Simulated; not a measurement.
# Sb3Ti2Cu, PBE: a self-consistent calculation at fixed positions

Program: an electronic-structure code (development build), plane waves with its own PAW datasets. The cell is strained, with displaced atoms. It was generated, and needn't be a real material.

## Input

Lengths are in Å, energies in eV and positions fractional. Keys for the starting density, mixing and convergence are left out.

```yaml
crystal:
  lattice:
    - [3.824027, -0.020857, -0.012007]
    - [-0.020857, 3.975283, -0.08443]
    - [-0.026453, -0.186008, 8.379135]
  atoms:
    - { symbol: Sb, position: [0.043826, 0.498832, 0.364774] }
    - { symbol: Sb, position: [0.5181, 0.060556, 0.592075] }
    - { symbol: Ti, position: [0.97815, 0.515382, 0.730093] }
    - { symbol: Ti, position: [0.428905, 0.995167, 0.271675] }
    - { symbol: Sb, position: [0.482304, 0.529069, 0.986751] }
    - { symbol: Cu, position: [0.019732, 0.972745, 0.99991] }
kpoints:
  mp_grid: { grid: [5, 5, 2], shift: [0.0, 0.5, 0.0] }
magnetization:
  spin_polarized: false
scf:
  occupations: { method: gaussian, width: 0.0487 }
  lower_state_search: "off"
hamiltonian:
  pseudopotentials: { kind: paw }
  xc: pbe
basis:
  ecutwfc: 420
```

## Result

- Free energy: -31078.5209 eV per cell, -5179.7535 eV per atom (its zero depends on the PAW datasets)
- Energy extrapolated to zero smearing: -31078.5179 eV per cell
- Valence electrons: 88
- k-points at the start of the run: 26
- Spin: not polarised

Electrons near each atom are the smooth valence density's integral over a sphere (radii in Å: Sb 1.40, Ti 1.40, Cu 1.40). The spheres may overlap, only waves up to 11 Å⁻¹ are summed, and the values aren't ionic charges.

| Atom | Electrons |
|---|---|
| Sb 1 | 13.25 |
| Sb 2 | 13.19 |
| Ti 3 | 10.71 |
| Ti 4 | 10.92 |
| Sb 5 | 13.21 |
| Cu 6 | 18.50 |

Long-wave Fourier components of the smooth valence density, as its integral over the cell times exp(-iG·r), in electrons:

| h k l | d, Å | Re | Im |
|---|---|---|---|
| 0 0 1 | 8.373 | 8.44 | -1.64 |
| 0 0 2 | 4.187 | 13.0 | 2.94 |
| 0 1 0 | 3.972 | 4.57 | 1.73 |
| 1 0 0 | 3.824 | 5.74 | -7.41 |
| 0 1 -1 | 3.651 | 2.75 | 12.1 |
| 0 1 1 | 3.530 | 5.50 | 3.23 |
| 1 0 -1 | 3.487 | 14.7 | -3.57 |
| 1 0 1 | 3.470 | 0.32 | -0.13 |
| 0 1 -2 | 2.946 | 13.2 | 15.7 |
| 1 0 -2 | 2.833 | -3.68 | -11.0 |
| 0 1 2 | 2.821 | 7.04 | -11.4 |
| 1 0 2 | 2.814 | 5.19 | 10.9 |
| 0 0 3 | 2.791 | 35.7 | 5.55 |
| 1 -1 0 | 2.770 | -7.42 | -5.93 |

This state isn't known to be the ground state.
